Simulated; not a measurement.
# F6SnCu, r2SCAN +U: a self-consistent calculation at fixed positions

Program: an electronic-structure code (development build), plane waves with its own PAW datasets. The cell matches entry 8103869 of the Crystallography Open Database, at 0.984 times its volume per atom.

## Input

Lengths are in Å, energies in eV and positions fractional. Keys for the starting density, mixing and convergence are left out.

```yaml
crystal:
  lattice:
    - [5.47254184, 0.0, 0.0]
    - [-2.25173765, 4.55005606, 0.0]
    - [-0.23011924, -3.05226223, 4.24549115]
  atoms:
    - { symbol: F, position: [0.748, 0.118, 0.871] }
    - { symbol: F, position: [0.252, 0.882, 0.129] }
    - { symbol: F, position: [0.737, 0.876, 0.266] }
    - { symbol: F, position: [0.263, 0.124, 0.734] }
    - { symbol: Sn, position: [0.5, 0.0, 0.5] }
    - { symbol: Cu, position: [0.0, 0.0, 0.0] }
    - { symbol: F, position: [0.25, 0.497, 0.364] }
    - { symbol: F, position: [0.75, 0.503, 0.636] }
kpoints:
  mp_grid: { grid: [4, 5, 4], shift: [0.0, 0.0, 0.5] }
magnetization:
  spin_polarized: true
scf:
  occupations: { method: fermi_dirac, width: 0.0558 }
hamiltonian:
  pseudopotentials: { kind: paw }
  xc: r2scan
  hubbard:
    projectors: all-electron-ortho-atomic
    sites: [{ species: Cu, l: d, u_eff: 6.3 }]
basis:
  ecutwfc: 500
```

## Result

- Free energy: -17529.3433 eV per cell, -2191.1679 eV per atom (its zero depends on the PAW datasets)
- Energy extrapolated to zero smearing: -17529.3433 eV per cell
- Valence electrons: 75
- k-points at the start of the run: 40
- Spin: collinear
- Total spin moment of the cell: about 1.0 μB

Electrons near each atom are the smooth valence density's integral over a sphere (radii in Å: F 0.96, Sn 1.40, Cu 1.40). The spheres may overlap, only waves up to 11 Å⁻¹ are summed, and the values aren't ionic charges. The spin moments are the program's own, from other spheres that don't overlap.

| Atom | Electrons | Spin moment, μB |
|---|---|---|
| F 1 | 6.79 | 0.02 |
| F 2 | 6.79 | 0.02 |
| F 3 | 6.79 | 0.00 |
| F 4 | 6.79 | 0.00 |
| Sn 5 | 13.05 | 0.00 |
| Cu 6 | 18.70 | 0.87 |
| F 7 | 6.79 | 0.03 |
| F 8 | 6.79 | 0.03 |

Eigenvalues of the Hubbard occupation matrices (spin up; spin down):

- Cu 6 3d: 0.99 0.99 0.99 1.00 1.00; 0.13 0.99 0.99 1.00 1.00

Long-wave Fourier components of the smooth valence density, as its integral over the cell times exp(-iG·r), in electrons:

| h k l | d, Å | Re | Im |
|---|---|---|---|
| 1 0 0 | 4.604 | 4.84 | 0.00 |
| 0 1 -1 | 4.291 | 5.06 | 0.00 |
| 0 0 1 | 4.245 | 5.27 | 0.00 |
| 1 -1 0 | 4.188 | 5.88 | 0.00 |
| 1 0 -1 | 3.853 | 30.9 | 0.00 |
| 0 1 0 | 3.694 | 30.0 | 0.00 |
| 1 -1 1 | 3.692 | 29.9 | 0.00 |
| 1 1 -1 | 2.777 | 18.0 | 0.00 |
| 2 -1 0 | 2.720 | 15.4 | 0.00 |
| 1 0 1 | 2.692 | 15.9 | 0.00 |
| 0 1 -2 | 2.614 | 8.95 | 0.00 |
| 1 -1 -1 | 2.568 | 4.99 | 0.00 |
| 1 -2 1 | 2.538 | 5.61 | 0.00 |
| 2 0 -1 | 2.400 | 8.22 | 0.00 |

This state isn't known to be the ground state.
